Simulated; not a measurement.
# ZnRh6Sb4, r2SCAN: a self-consistent calculation at fixed positions

Program: an electronic-structure code (development build), plane waves with its own PAW datasets. The cell is a known structure type with other elements put in, then strained and with its atoms displaced. It was generated, and needn't be a real material.

## Input

Lengths are in Å, energies in eV and positions fractional. Keys for the starting density, mixing and convergence are left out.

```yaml
crystal:
  lattice:
    - [4.006606, 6.530917, 0.053961]
    - [-4.024346, 6.54116, 0.123089]
    - [-0.034341, 0.05078, 3.80485]
  atoms:
    - { symbol: Zn, position: [0.036681, 0.987886, 0.02839] }
    - { symbol: Rh, position: [0.52441, 0.944328, 0.016188] }
    - { symbol: Rh, position: [0.941929, 0.518306, 0.008666] }
    - { symbol: Rh, position: [0.546457, 0.531418, 0.965113] }
    - { symbol: Rh, position: [0.191777, 0.634795, 0.47968] }
    - { symbol: Rh, position: [0.595612, 0.217593, 0.529816] }
    - { symbol: Rh, position: [0.182042, 0.198869, 0.529232] }
    - { symbol: Sb, position: [0.332769, 0.324815, 0.95394] }
    - { symbol: Sb, position: [0.833964, 0.385541, 0.556153] }
    - { symbol: Sb, position: [0.356918, 0.825311, 0.511561] }
    - { symbol: Sb, position: [0.84109, 0.766946, 0.563931] }
kpoints:
  mp_grid: { grid: [3, 3, 5], shift: [0.0, 0.0, 0.0] }
magnetization:
  spin_polarized: false
scf:
  occupations: { method: fermi_dirac }
  lower_state_search: "off"
hamiltonian:
  pseudopotentials: { kind: paw }
  xc: r2scan
basis:
  ecutwfc: 500
```

## Result

- Free energy: -67814.4983 eV per cell, -6164.9544 eV per atom (its zero depends on the PAW datasets)
- Energy extrapolated to zero smearing: -67814.4165 eV per cell
- Valence electrons: 174
- k-points at the start of the run: 23
- Spin: not polarised

Electrons near each atom are the smooth valence density's integral over a sphere (radii in Å: Zn 1.40, Rh 1.40, Sb 1.40). The spheres may overlap, only waves up to 11 Å⁻¹ are summed, and the values aren't ionic charges.

| Atom | Electrons |
|---|---|
| Zn 1 | 10.92 |
| Rh 2 | 16.26 |
| Rh 3 | 16.75 |
| Rh 4 | 16.30 |
| Rh 5 | 16.50 |
| Rh 6 | 16.26 |
| Rh 7 | 16.56 |
| Sb 8 | 13.48 |
| Sb 9 | 13.60 |
| Sb 10 | 13.45 |
| Sb 11 | 13.38 |

Long-wave Fourier components of the smooth valence density, as its integral over the cell times exp(-iG·r), in electrons:

| h k l | d, Å | Re | Im |
|---|---|---|---|
| 0 1 0 | 6.849 | -15.8 | -2.85 |
| 1 0 0 | 6.835 | -6.76 | -9.22 |
| 1 1 0 | 6.534 | -13.2 | -3.98 |
| 1 -1 0 | 4.015 | -9.91 | -13.8 |
| 1 2 0 | 3.833 | -4.58 | 2.76 |
| 2 1 0 | 3.825 | -7.52 | -8.45 |
| 0 0 1 | 3.803 | -10.4 | 13.8 |
| 0 2 0 | 3.424 | -1.27 | 5.73 |
| 2 0 0 | 3.417 | 9.79 | 1.12 |
| 0 1 1 | 3.367 | 1.56 | -3.49 |
| 1 1 1 | 3.326 | -8.72 | -7.59 |
| 1 0 -1 | 3.325 | -5.88 | 9.22 |
| 1 0 1 | 3.322 | -14.8 | 3.36 |
| 0 1 -1 | 3.285 | -9.72 | 7.52 |

This state isn't known to be the ground state.
